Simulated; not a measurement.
# Cr2S2, r2SCAN: a self-consistent calculation at fixed positions

Program: an electronic-structure code (development build), plane waves with its own PAW datasets. The cell is a known structure type with other elements put in, at an estimated volume. It was generated, and needn't be a real material.

## Input

Lengths are in Å, energies in eV and positions fractional. Keys for the starting density, mixing and convergence are left out.

```yaml
crystal:
  lattice:
    - [2.77225161, 2.77225161, 0.0]
    - [-2.77225161, 2.77225161, 0.0]
    - [0.0, 0.0, 5.54450321]
  atoms:
    - { symbol: Cr, position: [0.0, 0.0, 0.0], spin: 4.0 }
    - { symbol: Cr, position: [0.5, 0.5, 0.5], spin: 4.0 }
    - { symbol: S, position: [0.5, 0.0, 0.25] }
    - { symbol: S, position: [0.0, 0.5, 0.75] }
kpoints:
  mp_grid: { grid: [5, 5, 3], shift: [0.5, 0.5, 0.5] }
magnetization:
  spin_polarized: true
scf:
  occupations: { method: fermi_dirac, width: 0.0146 }
hamiltonian:
  pseudopotentials: { kind: paw }
  xc: r2scan
basis:
  ecutwfc: 500
```

## Result

- Free energy: -8579.8621 eV per cell, -2144.9655 eV per atom (its zero depends on the PAW datasets)
- Energy extrapolated to zero smearing: -8579.8615 eV per cell
- Valence electrons: 40
- k-points at the start of the run: 12
- Spin: collinear
- Total spin moment of the cell: about 8.0 μB

Electrons near each atom are the smooth valence density's integral over a sphere (radii in Å: Cr 1.40, S 1.32). The spheres may overlap, only waves up to 11 Å⁻¹ are summed, and the values aren't ionic charges. The spin moments are the program's own, from other spheres that don't overlap.

| Atom | Electrons | Spin moment, μB |
|---|---|---|
| Cr 1 | 13.15 | 3.44 |
| Cr 2 | 13.15 | 3.44 |
| S 3 | 5.50 | -0.12 |
| S 4 | 5.50 | -0.12 |

Long-wave Fourier components of the smooth valence density, as the integral over the cell of the density times exp(-iG·r), in electrons:

| h k l | d, Å | Re | Im |
|---|---|---|---|
| 0 1 1 | 3.201 | 19.5 | -5.93 |
| 0 1 -1 | 3.201 | 19.5 | 5.93 |
| 1 0 1 | 3.201 | 19.5 | 5.93 |
| 1 0 -1 | 3.201 | 19.5 | -5.93 |
| 1 1 0 | 2.772 | 13.3 | 0.00 |
| 1 -1 0 | 2.772 | 13.3 | 0.00 |
| 0 0 2 | 2.772 | 13.3 | 0.00 |
| 0 2 0 | 1.960 | 14.6 | 0.00 |
| 2 0 0 | 1.960 | 14.6 | 0.00 |
| 1 1 2 | 1.960 | 14.6 | 0.00 |
| 1 1 -2 | 1.960 | 14.6 | 0.00 |
| 1 -1 2 | 1.960 | 14.6 | 0.00 |
| 1 -1 -2 | 1.960 | 14.6 | 0.00 |
| 1 2 1 | 1.672 | 10.7 | 0.30 |

This state isn't known to be the ground state.
